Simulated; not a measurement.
# Rb2Cl6Ge, a composed functional: a self-consistent calculation at fixed positions

Program: an electronic-structure code (development build), plane waves with its own PAW datasets. The cell is a known structure type with other elements put in, then strained and with its atoms displaced. It was generated, and needn't be a real material.

## Input

Lengths are in Å, energies in eV and positions fractional. Keys for the starting density, mixing and convergence are left out.

```yaml
crystal:
  lattice:
    - [6.98037, 0.012756, -0.027258]
    - [-3.479138, 5.901835, 0.074839]
    - [-0.022434, 0.058171, 5.777695]
  atoms:
    - { symbol: Rb, position: [0.363155, 0.677987, 0.635702] }
    - { symbol: Rb, position: [0.708269, 0.367482, 0.345674] }
    - { symbol: Cl, position: [0.085016, 0.863934, 0.208492] }
    - { symbol: Cl, position: [0.106487, 0.312866, 0.222511] }
    - { symbol: Cl, position: [0.703432, 0.839447, 0.226969] }
    - { symbol: Cl, position: [0.893492, 0.18705, 0.805666] }
    - { symbol: Cl, position: [0.316735, 0.161065, 0.741882] }
    - { symbol: Cl, position: [0.867203, 0.737952, 0.792203] }
    - { symbol: Ge, position: [0.071856, 0.011816, 0.956561] }
kpoints:
  mp_grid: { grid: [2, 2, 2], shift: [0, 0, 0] }
magnetization:
  spin_polarized: false
scf:
  occupations: { method: gaussian, width: 0.1511 }
hamiltonian:
  pseudopotentials: { kind: paw }
  xc:
    exchange: hjs_pbesol
    correlation: pbesol
    exx: { coeff: 0.247, omega: 0.275 }
basis:
  ecutwfc: 420
```

## Result

The hybrid ran on the mesh above. Its free energy and density were then corrected to a 3×3×3 mesh, by adding the change that a PBEsol run showed between the two meshes.

- Free energy: -17140.2567 eV per cell, -1904.4730 eV per atom (its zero depends on the PAW datasets)
- Valence electrons: 74
- k-points at the start of the run: 8
- Spin: not polarised

Electrons near each atom are the smooth valence density's integral over a sphere (radii in Å: Rb 1.40, Cl 1.28, Ge 1.40). The spheres may overlap, only waves up to 11 Å⁻¹ are summed, and the values aren't ionic charges.

| Atom | Electrons |
|---|---|
| Rb 1 | 7.45 |
| Rb 2 | 7.45 |
| Cl 3 | 6.76 |
| Cl 4 | 6.27 |
| Cl 5 | 6.30 |
| Cl 6 | 6.29 |
| Cl 7 | 6.50 |
| Cl 8 | 6.52 |
| Ge 9 | 14.89 |

Long-wave Fourier components of the smooth valence density, as the integral over the cell of the density times exp(-iG·r), in electrons:

| h k l | d, Å | Re | Im |
|---|---|---|---|
| 1 0 0 | 6.020 | 18.9 | -2.06 |
| 1 -1 0 | 6.000 | 17.3 | -2.57 |
| 0 1 0 | 5.907 | 14.1 | -0.30 |
| 0 0 1 | 5.777 | 9.90 | 2.25 |
| 1 -1 -1 | 4.197 | 14.2 | -6.58 |
| 1 0 1 | 4.176 | 23.2 | -3.61 |
| 0 1 1 | 4.173 | 15.4 | 3.51 |
| 1 0 -1 | 4.160 | 10.1 | -2.81 |
| 1 -1 1 | 4.126 | 14.2 | -0.90 |
| 0 1 -1 | 4.088 | 15.7 | -5.43 |
| 2 -1 0 | 3.490 | 11.0 | -8.44 |
| 1 1 0 | 3.436 | 10.2 | -8.28 |
| 1 -2 0 | 3.424 | 13.4 | -8.92 |
| 2 0 0 | 3.010 | -0.76 | -4.46 |

This state isn't known to be the ground state.
